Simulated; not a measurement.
# LuF3Co, a composed functional: a self-consistent calculation at fixed positions

Program: an electronic-structure code (development build), plane waves with its own PAW datasets. The cell is a known structure type with other elements put in, then strained and with its atoms displaced. It was generated, and needn't be a real material.

## Input

Lengths are in Å, energies in eV and positions fractional. Keys for the starting density, mixing and convergence are left out.

```yaml
crystal:
  lattice:
    - [3.88146, -0.042269, -0.052567]
    - [-0.042269, 3.814468, 0.016812]
    - [-0.052567, 0.016812, 3.883925]
  atoms:
    - { symbol: Lu, position: [0.005636, 0.004643, 0.99946] }
    - { symbol: F, position: [0.004139, 0.499638, 0.503831] }
    - { symbol: F, position: [0.48685, 0.992408, 0.507682] }
    - { symbol: F, position: [0.5006, 0.492032, 0.9936] }
    - { symbol: Co, position: [0.508847, 0.470482, 0.508347], spin: 3.0 }
kpoints:
  mp_grid: { grid: [3, 3, 3], shift: [0, 0, 0] }
magnetization:
  spin_polarized: true
scf:
  occupations: { method: fermi_dirac, width: 0.1083 }
hamiltonian:
  pseudopotentials: { kind: paw }
  xc:
    exchange: pbe
    correlation: pbe
    exx: { coeff: 0.389, omega: 0.213 }
basis:
  ecutwfc: 420
```

## Result

The hybrid ran on the mesh above. Its free energy and density were then corrected to a 5×5×5 mesh, by adding the change that a PBE run showed between the two meshes.

- Free energy: -22280.4251 eV per cell, -4456.0850 eV per atom (its zero depends on the PAW datasets)
- Valence electrons: 63
- k-points at the start of the run: 14
- Spin: collinear
- Total spin moment of the cell: about 1.7 μB

Electrons near each atom are the smooth valence density's integral over a sphere (radii in Å: Lu 1.40, F 0.96, Co 1.39). The spheres may overlap, only waves up to 11 Å⁻¹ are summed, and the values aren't ionic charges. The spin moments are the program's own, from other spheres that don't overlap.

| Atom | Electrons | Spin moment, μB |
|---|---|---|
| Lu 1 | 22.54 | -0.16 |
| F 2 | 6.83 | 0.02 |
| F 3 | 6.86 | 0.03 |
| F 4 | 6.83 | 0.02 |
| Co 5 | 17.82 | 1.80 |

Long-wave Fourier components of the smooth valence density, as its integral over the cell times exp(-iG·r), in electrons:

| h k l | d, Å | Re | Im |
|---|---|---|---|
| 0 0 1 | 3.883 | -0.83 | 1.49 |
| 1 0 0 | 3.880 | -0.83 | -0.53 |
| 0 1 0 | 3.814 | -0.71 | -3.19 |
| 1 0 -1 | 2.782 | 23.4 | 0.25 |
| 1 -1 0 | 2.750 | 22.8 | -3.34 |
| 0 1 1 | 2.732 | 23.0 | 0.62 |
| 0 1 -1 | 2.710 | 22.7 | 1.91 |
| 1 0 1 | 2.708 | 23.0 | -1.57 |
| 1 1 0 | 2.691 | 22.8 | 0.21 |
| 1 -1 -1 | 2.271 | 17.1 | 1.84 |
| 1 1 -1 | 2.225 | 16.7 | -2.06 |
| 1 -1 1 | 2.218 | 17.0 | 2.69 |
| 1 1 1 | 2.198 | 16.4 | -1.13 |
| 0 0 2 | 1.941 | 33.4 | -1.17 |

This state isn't known to be the ground state.
